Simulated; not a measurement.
# CsIRbBiF3, r2SCAN: a self-consistent calculation at fixed positions

Program: an electronic-structure code (development build), plane waves with its own PAW datasets. The cell is a stack of two films. It was generated, and needn't be a real material.

## Input

Lengths are in Å, energies in eV and positions fractional. Keys for the starting density, mixing and convergence are left out.

```yaml
crystal:
  lattice:
    - [4.711306, -0.166996, 0.083746]
    - [-0.166996, 4.540499, -0.067016]
    - [0.182262, -0.145851, 9.91436]
  atoms:
    - { symbol: Cs, position: [0.102832, 0.453233, 0.127047] }
    - { symbol: I, position: [0.673901, 0.007291, 0.363097] }
    - { symbol: Rb, position: [0.605871, 0.080555, 0.85289] }
    - { symbol: Bi, position: [0.069093, 0.61257, 0.609833] }
    - { symbol: F, position: [0.052654, 0.089892, 0.620118] }
    - { symbol: F, position: [0.061269, 0.583833, 0.836394] }
    - { symbol: F, position: [0.601347, 0.619137, 0.611147] }
kpoints:
  mp_grid: { grid: [4, 4, 2], shift: [0.0, 0.0, 0.0] }
magnetization:
  spin_polarized: false
scf:
  occupations: { method: fermi_dirac, width: 0.0711 }
  lower_state_search: "off"
hamiltonian:
  pseudopotentials: { kind: paw }
  xc: r2scan
total_charge: -2
basis:
  ecutwfc: 500
```

## Result

- Free energy: -31321.6170 eV per cell, -4474.5167 eV per atom (its zero depends on the PAW datasets)
- Energy extrapolated to zero smearing: -31321.5722 eV per cell
- Valence electrons: 73
- k-points at the start of the run: 20
- Spin: not polarised

Electrons near each atom are the smooth valence density's integral over a sphere (radii in Å: Cs 1.40, I 1.40, Rb 1.40, Bi 1.40, F 0.96). The spheres may overlap, only waves up to 11 Å⁻¹ are summed, and the values aren't ionic charges.

| Atom | Electrons |
|---|---|
| Cs 1 | 6.76 |
| I 2 | 15.21 |
| Rb 3 | 7.50 |
| Bi 4 | 12.85 |
| F 5 | 6.76 |
| F 6 | 6.73 |
| F 7 | 6.74 |

Long-wave Fourier components of the smooth valence density, as its integral over the cell times exp(-iG·r), in electrons:

| h k l | d, Å | Re | Im |
|---|---|---|---|
| 0 0 1 | 9.907 | -17.6 | 12.4 |
| 0 0 2 | 4.953 | -3.19 | -4.05 |
| 1 0 0 | 4.700 | 10.1 | 7.24 |
| 0 1 0 | 4.530 | 0.41 | 6.26 |
| 1 0 1 | 4.304 | 6.67 | 3.41 |
| 1 0 -1 | 4.191 | -8.48 | -16.4 |
| 0 1 -1 | 4.164 | 1.16 | 4.84 |
| 0 1 1 | 4.078 | -12.1 | -17.8 |
| 1 0 2 | 3.470 | -15.1 | -17.4 |
| 0 1 -2 | 3.390 | -7.65 | -18.9 |
| 1 -1 0 | 3.385 | -15.5 | 12.3 |
| 1 0 -2 | 3.352 | 15.1 | 13.8 |
| 0 0 3 | 3.302 | 7.31 | 10.5 |
| 0 1 2 | 3.298 | 3.19 | 20.3 |

This state isn't known to be the ground state.
